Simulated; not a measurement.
# NdAg2In, PBE: a self-consistent calculation at fixed positions

Program: an electronic-structure code (development build), plane waves with its own PAW datasets. The cell matches entry 1509647 of the Crystallography Open Database, at 1.024 times its volume per atom.

## Input

Lengths are in Å, energies in eV and positions fractional. Keys for the starting density, mixing and convergence are left out.

```yaml
crystal:
  lattice:
    - [0.0, 3.550057, 3.550057]
    - [3.550057, 0.0, 3.550057]
    - [3.550057, 3.550057, 0.0]
  atoms:
    - { symbol: Nd, position: [0.5, 0.5, 0.5] }
    - { symbol: Ag, position: [0.25, 0.25, 0.25] }
    - { symbol: Ag, position: [0.75, 0.75, 0.75] }
    - { symbol: In, position: [0.0, 0.0, 0.0] }
kpoints:
  mp_grid: { grid: [5, 5, 5], shift: [0.0, 0.0, 0.0] }
magnetization:
  spin_polarized: false
scf:
  occupations: { method: fermi_dirac }
  lower_state_search: "off"
hamiltonian:
  pseudopotentials: { kind: paw }
  xc: pbe
basis:
  ecutwfc: 420
```

## Result

- Free energy: -28109.6131 eV per cell, -7027.4033 eV per atom (its zero depends on the PAW datasets)
- Energy extrapolated to zero smearing: -28109.2935 eV per cell
- Valence electrons: 65
- k-points at the start of the run: 10
- Spin: not polarised

Electrons near each atom are the smooth valence density's integral over a sphere (radii in Å: Nd 1.40, Ag 1.40, In 1.40). The spheres may overlap, only waves up to 11 Å⁻¹ are summed, and the values aren't ionic charges.

| Atom | Electrons |
|---|---|
| Nd 1 | 11.54 |
| Ag 2 | 18.09 |
| Ag 3 | 18.09 |
| In 4 | 11.43 |

Long-wave Fourier components of the smooth valence density, as its integral over the cell times exp(-iG·r), in electrons:

| h k l | d, Å | Re | Im |
|---|---|---|---|
| 0 0 1 | 4.099 | 0.53 | 0.00 |
| 0 1 0 | 4.099 | 0.53 | 0.00 |
| 1 0 0 | 4.099 | 0.53 | 0.00 |
| 1 1 1 | 4.099 | 0.53 | 0.00 |
| 0 1 1 | 3.550 | -11.6 | 0.00 |
| 1 0 1 | 3.550 | -11.6 | 0.00 |
| 1 1 0 | 3.550 | -11.6 | 0.00 |
| 0 1 -1 | 2.510 | 33.0 | 0.00 |
| 1 0 -1 | 2.510 | 33.0 | 0.00 |
| 1 1 2 | 2.510 | 33.0 | 0.00 |
| 1 2 1 | 2.510 | 33.0 | 0.00 |
| 1 -1 0 | 2.510 | 33.0 | 0.00 |
| 2 1 1 | 2.510 | 33.0 | 0.00 |
| 0 1 2 | 2.141 | 1.45 | 0.00 |

This state isn't known to be the ground state.
